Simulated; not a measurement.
# Ge8Er4Ir4, PBE: a self-consistent calculation at fixed positions

Program: an electronic-structure code (development build), plane waves with its own PAW datasets. The cell is strained, with displaced atoms. It was generated, and needn't be a real material.

## Input

Lengths are in Å, energies in eV and positions fractional. Keys for the starting density, mixing and convergence are left out.

```yaml
crystal:
  lattice:
    - [0.052635, 0.044942, 9.071284]
    - [4.246975, 0.10167, 0.025004]
    - [2.288568, 8.003192, -4.482949]
  atoms:
    - { symbol: Ge, position: [0.594881, 0.433145, 0.171761] }
    - { symbol: Ge, position: [0.412757, 0.585731, 0.832448] }
    - { symbol: Er, position: [0.708165, 0.798206, 0.435101] }
    - { symbol: Er, position: [0.306639, 0.21899, 0.589866] }
    - { symbol: Ge, position: [0.643079, 0.243267, 0.607367] }
    - { symbol: Ge, position: [0.068299, 0.804131, 0.428289] }
    - { symbol: Ge, position: [0.353793, 0.800789, 0.418811] }
    - { symbol: Ge, position: [0.93951, 0.211085, 0.581217] }
    - { symbol: Ir, position: [0.390145, 0.364055, 0.275892] }
    - { symbol: Ir, position: [0.112526, 0.654309, 0.706607] }
    - { symbol: Ir, position: [0.606168, 0.635782, 0.702514] }
    - { symbol: Ir, position: [0.881828, 0.350707, 0.290763] }
    - { symbol: Ge, position: [0.064595, 0.416094, 0.145113] }
    - { symbol: Ge, position: [0.922618, 0.541961, 0.855904] }
    - { symbol: Er, position: [0.247961, 0.018647, 0.98478] }
    - { symbol: Er, position: [0.722822, 0.996536, 0.995345] }
kpoints:
  mp_grid: { grid: [3, 5, 3], shift: [0.0, 0.5, 0.5] }
magnetization:
  spin_polarized: false
scf:
  occupations: { method: fermi_dirac }
  lower_state_search: "off"
hamiltonian:
  pseudopotentials: { kind: paw }
  xc: pbe
basis:
  ecutwfc: 420
```

## Result

- Free energy: -130454.5873 eV per cell, -8153.4117 eV per atom (its zero depends on the PAW datasets)
- Energy extrapolated to zero smearing: -130453.4428 eV per cell
- Valence electrons: 268
- k-points at the start of the run: 23
- Spin: not polarised

Electrons near each atom are the smooth valence density's integral over a sphere (radii in Å: Ge 1.40, Er 1.40, Ir 1.40). The spheres may overlap, only waves up to 11 Å⁻¹ are summed, and the values aren't ionic charges.

| Atom | Electrons |
|---|---|
| Ge 1 | 13.35 |
| Ge 2 | 13.24 |
| Er 3 | 20.14 |
| Er 4 | 20.17 |
| Ge 5 | 13.51 |
| Ge 6 | 13.29 |
| Ge 7 | 13.25 |
| Ge 8 | 13.26 |
| Ir 9 | 16.04 |
| Ir 10 | 16.24 |
| Ir 11 | 16.43 |
| Ir 12 | 16.23 |
| Ge 13 | 13.01 |
| Ge 14 | 13.06 |
| Er 15 | 19.92 |
| Er 16 | 19.94 |

Long-wave Fourier components of the smooth valence density, as its integral over the cell times exp(-iG·r), in electrons:

| h k l | d, Å | Re | Im |
|---|---|---|---|
| 0 0 1 | 7.968 | -26.8 | 7.09 |
| 1 0 0 | 7.916 | -7.03 | 1.14 |
| 1 0 -1 | 7.851 | -4.71 | 1.45 |
| 1 0 1 | 4.603 | 9.18 | -2.83 |
| 1 0 -2 | 4.565 | 6.55 | -2.26 |
| 2 0 -1 | 4.535 | -20.3 | -3.84 |
| 0 1 1 | 4.150 | -13.8 | -4.91 |
| 0 1 0 | 4.052 | -18.6 | -4.26 |
| 0 0 2 | 3.984 | 12.5 | -3.93 |
| 2 0 0 | 3.958 | -19.3 | -3.46 |
| 2 0 -2 | 3.925 | -10.1 | -0.38 |
| 1 1 0 | 3.860 | -5.87 | -5.27 |
| 1 -1 -1 | 3.827 | -12.6 | 3.12 |
| 1 1 1 | 3.541 | -5.32 | -1.85 |

This state isn't known to be the ground state.
